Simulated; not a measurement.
# TlS2Nb, HSE06: a self-consistent calculation at fixed positions

Program: an electronic-structure code (development build), plane waves with its own PAW datasets. The cell is a known structure type with other elements put in, at an estimated volume. It was generated, and needn't be a real material.

## Input

Lengths are in Å, energies in eV and positions fractional. Keys for the starting density, mixing and convergence are left out.

```yaml
crystal:
  lattice:
    - [3.57682372, 0.0, 0.0]
    - [-1.78841186, 3.0976227, 0.0]
    - [-1.78841186, 1.03253758, 7.38684964]
  atoms:
    - { symbol: Tl, position: [0.1667, 0.8333, 0.5001] }
    - { symbol: S, position: [0.39, 0.61, 0.17] }
    - { symbol: Nb, position: [0.0, 0.0, 0.0], spin: 1.0 }
    - { symbol: S, position: [0.61, 0.39, 0.83] }
kpoints:
  mp_grid: { grid: [4, 4, 1], shift: [0, 0, 0] }
magnetization:
  spin_polarized: true
scf:
  occupations: { method: fermi_dirac }
hamiltonian:
  pseudopotentials: { kind: paw }
  xc: hse06
basis:
  ecutwfc: 420
```

## Result

The hybrid ran on the mesh above. Its free energy and density were then corrected to a 6×6×3 mesh, by adding the change that a PBE run showed between the two meshes.

- Free energy: -17809.6878 eV per cell, -4452.4220 eV per atom (its zero depends on the PAW datasets)
- Valence electrons: 38
- k-points at the start of the run: 7
- Spin: collinear
- Total spin moment of the cell: about 0.3 μB

Electrons near each atom are the smooth valence density's integral over a sphere (radii in Å: Tl 1.40, S 1.32, Nb 1.40). The spheres may overlap, only waves up to 11 Å⁻¹ are summed, and the values aren't ionic charges. The spin moments are the program's own, from other spheres that don't overlap.

| Atom | Electrons | Spin moment, μB |
|---|---|---|
| Tl 1 | 11.18 | 0.02 |
| S 2 | 5.62 | 0.01 |
| Nb 3 | 11.59 | 0.12 |
| S 4 | 5.63 | 0.00 |

Long-wave Fourier components of the smooth valence density, as its integral over the cell times exp(-iG·r), in electrons:

| h k l | d, Å | Re | Im |
|---|---|---|---|
| 0 0 1 | 7.387 | 5.04 | 0.01 |
| 0 0 2 | 3.693 | 12.7 | -0.02 |
| 1 0 0 | 3.068 | 6.20 | -6.13 |
| 0 1 0 | 3.068 | 6.20 | 6.13 |
| 1 -1 -1 | 3.068 | 6.20 | 6.14 |
| 1 0 -1 | 2.983 | 4.26 | 5.96 |
| 1 -1 0 | 2.983 | 4.26 | -5.97 |
| 0 1 1 | 2.983 | 4.26 | -5.96 |
| 0 1 -1 | 2.704 | -1.15 | -5.33 |
| 1 0 1 | 2.704 | -1.15 | 5.33 |
| 1 -1 -2 | 2.704 | -1.16 | -5.34 |
| 1 0 -2 | 2.539 | 11.8 | -4.91 |
| 1 -1 1 | 2.539 | 11.8 | 4.92 |
| 0 1 2 | 2.539 | 11.8 | 4.91 |

This state isn't known to be the ground state.
